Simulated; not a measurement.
# Gd2Se2, PBE +U: a self-consistent calculation at fixed positions

Program: an electronic-structure code (development build), plane waves with its own PAW datasets. The cell matches entry 9008640 of the Crystallography Open Database, at 1.026 times its volume per atom.

## Input

Lengths are in Å, energies in eV and positions fractional. Keys for the starting density, mixing and convergence are left out.

```yaml
crystal:
  lattice:
    - [2.91024411, 2.91024411, 5.82048821]
    - [5.82048821, 2.91024411, 2.91024411]
    - [2.91024411, 5.82048821, 2.91024411]
  atoms:
    - { symbol: Gd, position: [0.0, 0.0, 0.0], spin: 7.0 }
    - { symbol: Gd, position: [0.5, 0.5, 0.5], spin: -7.0 }
    - { symbol: Se, position: [0.25, 0.25, 0.25] }
    - { symbol: Se, position: [0.75, 0.75, 0.75] }
kpoints:
  mp_grid: { grid: [5, 5, 5], shift: [0.0, 0.0, 0.0] }
magnetization:
  spin_polarized: true
scf:
  occupations: { method: fermi_dirac }
  lower_state_search: "off"
hamiltonian:
  pseudopotentials: { kind: paw }
  xc: pbe
  hubbard:
    projectors: all-electron-ortho-atomic
    sites: [{ species: Gd, l: f, u_eff: 7.34 }]
basis:
  ecutwfc: 420
```

## Result

- Free energy: -29609.3861 eV per cell, -7402.3465 eV per atom (its zero depends on the PAW datasets)
- Energy extrapolated to zero smearing: -29609.3536 eV per cell
- Valence electrons: 68
- k-points at the start of the run: 19
- Spin: collinear
- Total spin moment of the cell: about 0.0 μB

Electrons near each atom are the smooth valence density's integral over a sphere (radii in Å: Gd 1.40, Se 1.40). The spheres may overlap, only waves up to 11 Å⁻¹ are summed, and the values aren't ionic charges. The spin moments are the program's own, from other spheres that don't overlap.

| Atom | Electrons | Spin moment, μB |
|---|---|---|
| Gd 1 | 15.69 | 7.13 |
| Gd 2 | 15.69 | -7.13 |
| Se 3 | 15.19 | 0.00 |
| Se 4 | 15.19 | 0.00 |

Long-wave Fourier components of the smooth valence density, as its integral over the cell times exp(-iG·r), in electrons:

| h k l | d, Å | Re | Im |
|---|---|---|---|
| 2 2 2 | 3.361 | -0.68 | 0.00 |
| 0 1 1 | 3.361 | -0.68 | 0.00 |
| 1 1 0 | 3.361 | -0.68 | 0.00 |
| 1 0 1 | 3.361 | -0.68 | 0.00 |
| 1 1 2 | 2.910 | 41.5 | 0.00 |
| 1 2 1 | 2.910 | 41.5 | 0.00 |
| 2 1 1 | 2.910 | 41.5 | 0.00 |
| 3 2 3 | 2.058 | 29.5 | 0.00 |
| 2 3 3 | 2.058 | 29.5 | 0.00 |
| 3 3 2 | 2.058 | 29.5 | 0.00 |
| 1 0 -1 | 2.058 | 29.5 | 0.00 |
| 1 -1 0 | 2.058 | 29.5 | 0.00 |
| 0 1 -1 | 2.058 | 29.5 | 0.00 |
| 3 3 4 | 1.755 | -3.13 | 0.00 |

This state isn't known to be the ground state.
